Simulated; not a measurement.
# K2Sb2Al2O7, r2SCAN: a self-consistent calculation at fixed positions

Program: an electronic-structure code (development build), plane waves with its own PAW datasets. The cell is a slab in vacuum. It was generated, and needn't be a real material.

## Input

Lengths are in Å, energies in eV and positions fractional. Keys for the starting density, mixing and convergence are left out.

```yaml
crystal:
  lattice:
    - [5.728396, 0.0, 0.0]
    - [-2.856718, -9.558728, 0.0]
    - [0.0, 0.0, 14.275033]
  atoms:
    - { symbol: K, position: [0.580682, 0.491539, 0.075886] }
    - { symbol: K, position: [0.20227, 0.708831, 0.12259] }
    - { symbol: Sb, position: [0.361361, 0.053435, 0.247212] }
    - { symbol: Sb, position: [0.019653, 0.360689, 0.24839] }
    - { symbol: Al, position: [0.808054, 0.927976, 0.147782] }
    - { symbol: Al, position: [0.948998, 0.232641, 0.041915] }
    - { symbol: O, position: [0.54936, 0.903224, 0.248971] }
    - { symbol: O, position: [0.038349, 0.929336, 0.245088] }
    - { symbol: O, position: [0.771301, 0.789883, 0.087165] }
    - { symbol: O, position: [0.841389, 0.52226, 0.268737] }
    - { symbol: O, position: [0.038294, 0.401801, 0.109864] }
    - { symbol: O, position: [0.363469, 0.518627, 0.258151] }
    - { symbol: O, position: [0.90716, 0.092624, 0.084806] }
kpoints:
  mp_grid: { grid: [4, 2, 1], shift: [0.0, 0.0, 0.0] }
magnetization:
  spin_polarized: false
scf:
  occupations: { method: fermi_dirac }
  lower_state_search: "off"
hamiltonian:
  pseudopotentials: { kind: paw }
  xc: r2scan
basis:
  ecutwfc: 500
```

## Result

- Free energy: -21139.9986 eV per cell, -1626.1537 eV per atom (its zero depends on the PAW datasets)
- Energy extrapolated to zero smearing: -21139.8893 eV per cell
- Valence electrons: 96
- k-points at the start of the run: 6
- Spin: not polarised

Electrons near each atom are the smooth valence density's integral over a sphere (radii in Å: K 1.40, Sb 1.40, Al 1.40, O 0.95). The spheres may overlap, only waves up to 11 Å⁻¹ are summed, and the values aren't ionic charges.

| Atom | Electrons |
|---|---|
| K 1 | 7.80 |
| K 2 | 7.81 |
| Sb 3 | 13.14 |
| Sb 4 | 13.08 |
| Al 5 | 3.99 |
| Al 6 | 3.91 |
| O 7 | 5.56 |
| O 8 | 5.69 |
| O 9 | 5.74 |
| O 10 | 5.37 |
| O 11 | 5.69 |
| O 12 | 5.39 |
| O 13 | 5.93 |

Long-wave Fourier components of the smooth valence density, as its integral over the cell times exp(-iG·r), in electrons:

| h k l | d, Å | Re | Im |
|---|---|---|---|
| 0 0 1 | 14.275 | 32.4 | -75.8 |
| 0 1 0 | 9.559 | -3.77 | -2.10 |
| 0 1 1 | 7.942 | -6.44 | 3.81 |
| 0 1 -1 | 7.942 | -1.17 | 2.08 |
| 0 0 2 | 7.138 | -37.0 | -32.4 |
| 0 1 2 | 5.719 | 0.42 | 8.18 |
| 0 1 -2 | 5.719 | -9.93 | 2.50 |
| 1 0 0 | 5.489 | 12.8 | -3.48 |
| 1 -1 0 | 5.486 | -4.95 | 8.28 |
| 1 0 1 | 5.123 | -1.09 | -3.75 |
| 1 0 -1 | 5.123 | 14.5 | 14.8 |
| 1 -1 1 | 5.121 | 9.09 | 15.5 |
| 1 -1 -1 | 5.121 | 0.26 | -1.40 |
| 0 2 0 | 4.779 | 22.1 | 11.7 |

This state isn't known to be the ground state.
